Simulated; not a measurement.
# PdPtF6, r2SCAN: a self-consistent calculation at fixed positions

Program: an electronic-structure code (development build), plane waves with its own PAW datasets. The cell is strained, with displaced atoms. It was generated, and needn't be a real material.

## Input

Lengths are in Å, energies in eV and positions fractional. Keys for the starting density, mixing and convergence are left out.

```yaml
crystal:
  lattice:
    - [4.951116, -0.020271, -0.153186]
    - [-2.493114, 4.221789, 0.220645]
    - [-0.133394, -2.650212, 4.482379]
  atoms:
    - { symbol: Pd, position: [0.020883, 0.987134, 0.016798] }
    - { symbol: Pt, position: [0.501089, 0.00416, 0.494517] }
    - { symbol: F, position: [0.256221, 0.129712, 0.703092] }
    - { symbol: F, position: [0.56796, 0.839489, 0.737719] }
    - { symbol: F, position: [0.886261, 0.438679, 0.723371] }
    - { symbol: F, position: [0.732707, 0.850926, 0.247447] }
    - { symbol: F, position: [0.425066, 0.166253, 0.25547] }
    - { symbol: F, position: [0.090128, 0.515047, 0.231459] }
kpoints:
  mp_grid: { grid: [5, 5, 4], shift: [0.0, 0.0, 0.0] }
magnetization:
  spin_polarized: false
scf:
  occupations: { method: fermi_dirac }
  lower_state_search: "off"
hamiltonian:
  pseudopotentials: { kind: paw }
  xc: r2scan
basis:
  ecutwfc: 500
```

## Result

- Free energy: -24373.4867 eV per cell, -3046.6858 eV per atom (its zero depends on the PAW datasets)
- Energy extrapolated to zero smearing: -24373.3910 eV per cell
- Valence electrons: 78
- k-points at the start of the run: 51
- Spin: not polarised

Electrons near each atom are the smooth valence density's integral over a sphere (radii in Å: Pd 1.40, Pt 1.40, F 0.96). The spheres may overlap, only waves up to 11 Å⁻¹ are summed, and the values aren't ionic charges.

| Atom | Electrons |
|---|---|
| Pd 1 | 17.43 |
| Pt 2 | 18.29 |
| F 3 | 6.79 |
| F 4 | 6.80 |
| F 5 | 6.83 |
| F 6 | 6.80 |
| F 7 | 6.89 |
| F 8 | 6.73 |

Long-wave Fourier components of the smooth valence density, as the integral over the cell of the density times exp(-iG·r), in electrons:

| h k l | d, Å | Re | Im |
|---|---|---|---|
| 0 0 1 | 4.564 | -2.20 | -2.34 |
| 1 -1 0 | 4.184 | -3.32 | -2.60 |
| 1 0 0 | 4.039 | -1.43 | -1.27 |
| 0 1 -1 | 3.944 | -2.37 | 3.81 |
| 0 1 0 | 3.697 | 27.6 | -0.55 |
| 1 0 -1 | 3.643 | 26.3 | 0.14 |
| 1 -1 1 | 3.488 | 24.1 | -2.81 |
| 1 -1 -1 | 2.794 | 19.2 | 1.18 |
| 1 0 1 | 2.642 | 19.4 | -1.82 |
| 0 1 -2 | 2.570 | 18.5 | 2.06 |
| 2 -1 0 | 2.472 | 2.59 | -3.51 |
| 1 -2 1 | 2.443 | 7.22 | -3.53 |
| 1 1 -1 | 2.433 | 1.80 | -0.27 |
| 0 1 1 | 2.370 | 1.26 | 1.70 |

This state isn't known to be the ground state.
